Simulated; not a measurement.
# Nd2Rh4, PBE +U: a self-consistent calculation at fixed positions

Program: an electronic-structure code (development build), plane waves with its own PAW datasets. The cell is a known structure type with other elements put in, then strained and with its atoms displaced. It was generated, and needn't be a real material.

## Input

Lengths are in Å, energies in eV and positions fractional. Keys for the starting density, mixing and convergence are left out.

```yaml
crystal:
  lattice:
    - [-0.097147, 3.593463, 3.625447]
    - [3.730499, -0.121589, 3.649888]
    - [3.71357, 3.600975, -0.104659]
  atoms:
    - { symbol: Nd, position: [0.999981, 0.028247, 0.979181] }
    - { symbol: Nd, position: [0.230183, 0.306634, 0.235879] }
    - { symbol: Rh, position: [0.659317, 0.615232, 0.663987] }
    - { symbol: Rh, position: [0.102747, 0.690629, 0.621168] }
    - { symbol: Rh, position: [0.629269, 0.59515, 0.11282] }
    - { symbol: Rh, position: [0.64765, 0.08809, 0.660979] }
kpoints:
  mp_grid: { grid: [4, 4, 4], shift: [0.5, 0.5, 0.0] }
magnetization:
  spin_polarized: false
scf:
  occupations: { method: gaussian, width: 0.0197 }
hamiltonian:
  pseudopotentials: { kind: paw }
  xc: pbe
  hubbard:
    projectors: all-electron-ortho-atomic
    sites: [{ species: Nd, l: f, u_eff: 6.69 }]
basis:
  ecutwfc: 420
```

## Result

- Free energy: -40265.1102 eV per cell, -6710.8517 eV per atom (its zero depends on the PAW datasets)
- Energy extrapolated to zero smearing: -40265.1095 eV per cell
- Valence electrons: 96
- k-points at the start of the run: 32
- Spin: not polarised

Electrons near each atom are the smooth valence density's integral over a sphere (radii in Å: Nd 1.40, Rh 1.40). The spheres may overlap, only waves up to 11 Å⁻¹ are summed, and the values aren't ionic charges.

| Atom | Electrons |
|---|---|
| Nd 1 | 11.84 |
| Nd 2 | 11.81 |
| Rh 3 | 16.87 |
| Rh 4 | 16.73 |
| Rh 5 | 16.77 |
| Rh 6 | 16.72 |

Eigenvalues of the Hubbard occupation matrices (for one spin):

- Nd 1 4f: 0.01 0.01 0.01 0.01 0.01 0.62 0.99
- Nd 2 4f: 0.01 0.01 0.01 0.01 0.01 0.65 0.99

Long-wave Fourier components of the smooth valence density, as the integral over the cell of the density times exp(-iG·r), in electrons:

| h k l | d, Å | Re | Im |
|---|---|---|---|
| 0 1 0 | 4.342 | -8.73 | 11.5 |
| 0 0 1 | 4.315 | -3.44 | 15.4 |
| 1 0 0 | 4.300 | -3.28 | 14.4 |
| 1 1 1 | 4.154 | -6.15 | -12.5 |
| 0 1 1 | 3.769 | -10.1 | 2.56 |
| 1 1 0 | 3.688 | 2.43 | 0.26 |
| 1 0 1 | 3.655 | -12.5 | 1.28 |
| 1 -1 0 | 2.666 | 11.8 | -2.63 |
| 1 0 -1 | 2.666 | 11.1 | 0.41 |
| 0 1 -1 | 2.643 | 9.81 | -10.5 |
| 1 2 1 | 2.607 | 7.57 | -3.43 |
| 1 1 2 | 2.584 | 11.9 | -2.48 |
| 2 1 1 | 2.551 | 11.5 | 5.37 |
| 1 -1 -1 | 2.288 | 12.4 | 15.1 |

This state isn't known to be the ground state. Spin polarisation was switched off, and a magnetic state may lie much lower.
